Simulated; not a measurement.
# Li2Os3B5, PBE: a self-consistent calculation at fixed positions

Program: an electronic-structure code (development build), plane waves with its own PAW datasets. The cell is a known structure type with other elements put in, at an estimated volume. It was generated, and needn't be a real material.

## Input

Lengths are in Å, energies in eV and positions fractional. Keys for the starting density, mixing and convergence are left out.

```yaml
crystal:
  lattice:
    - [0.0, 3.652117, 0.0]
    - [0.580311, -1.826058, 4.765488]
    - [5.94781, -1.826058, 0.0]
  atoms:
    - { symbol: Li, position: [0.0527, 0.4389, 0.2321] }
    - { symbol: Li, position: [0.3817, 0.5611, 0.7679] }
    - { symbol: Os, position: [0.868, 0.8641, 0.4043] }
    - { symbol: Os, position: [0.5996, 0.1359, 0.5957] }
    - { symbol: B, position: [0.474, 0.065, 0.879] }
    - { symbol: B, position: [0.53, 0.935, 0.121] }
    - { symbol: Os, position: [0.0, 0.0, 0.0] }
    - { symbol: B, position: [0.733, 0.5, 0.5] }
    - { symbol: B, position: [0.358, 0.977, 0.313] }
    - { symbol: B, position: [0.068, 0.023, 0.687] }
kpoints:
  mp_grid: { grid: [5, 4, 3], shift: [0.0, 0.0, 0.0] }
magnetization:
  spin_polarized: false
scf:
  occupations: { method: fermi_dirac }
  lower_state_search: "off"
hamiltonian:
  pseudopotentials: { kind: paw }
  xc: pbe
basis:
  ecutwfc: 420
```

## Result

- Free energy: -35336.4699 eV per cell, -3533.6470 eV per atom (its zero depends on the PAW datasets)
- Energy extrapolated to zero smearing: -35336.4301 eV per cell
- Valence electrons: 69
- k-points at the start of the run: 31
- Spin: not polarised

Electrons near each atom are the smooth valence density's integral over a sphere (radii in Å: Li 1.40, Os 1.40, B 1.15). The spheres may overlap, only waves up to 11 Å⁻¹ are summed, and the values aren't ionic charges.

| Atom | Electrons |
|---|---|
| Li 1 | 2.79 |
| Li 2 | 2.79 |
| Os 3 | 16.47 |
| Os 4 | 16.47 |
| B 5 | 4.52 |
| B 6 | 4.52 |
| Os 7 | 16.19 |
| B 8 | 4.06 |
| B 9 | 4.36 |
| B 10 | 4.36 |

Long-wave Fourier components of the smooth valence density, as its integral over the cell times exp(-iG·r), in electrons:

| h k l | d, Å | Re | Im |
|---|---|---|---|
| 0 0 1 | 5.904 | -9.11 | 0.00 |
| 0 1 0 | 4.766 | 31.1 | 0.00 |
| 0 1 1 | 3.949 | 11.6 | 0.00 |
| 0 1 -1 | 3.507 | -7.33 | 0.00 |
| 1 0 0 | 3.315 | 6.15 | 11.0 |
| 1 -1 -1 | 3.315 | 6.15 | 11.0 |
| 1 0 -1 | 3.239 | 7.37 | -2.61 |
| 1 -1 0 | 3.239 | 7.37 | -2.61 |
| 0 0 2 | 2.952 | 11.4 | 0.00 |
| 0 1 2 | 2.658 | 1.33 | 0.00 |
| 1 0 1 | 2.635 | 8.26 | -17.2 |
| 1 -1 -2 | 2.635 | 8.26 | -17.2 |
| 1 -1 1 | 2.524 | 6.57 | -1.39 |
| 1 0 -2 | 2.524 | 6.57 | -1.39 |

This state isn't known to be the ground state.
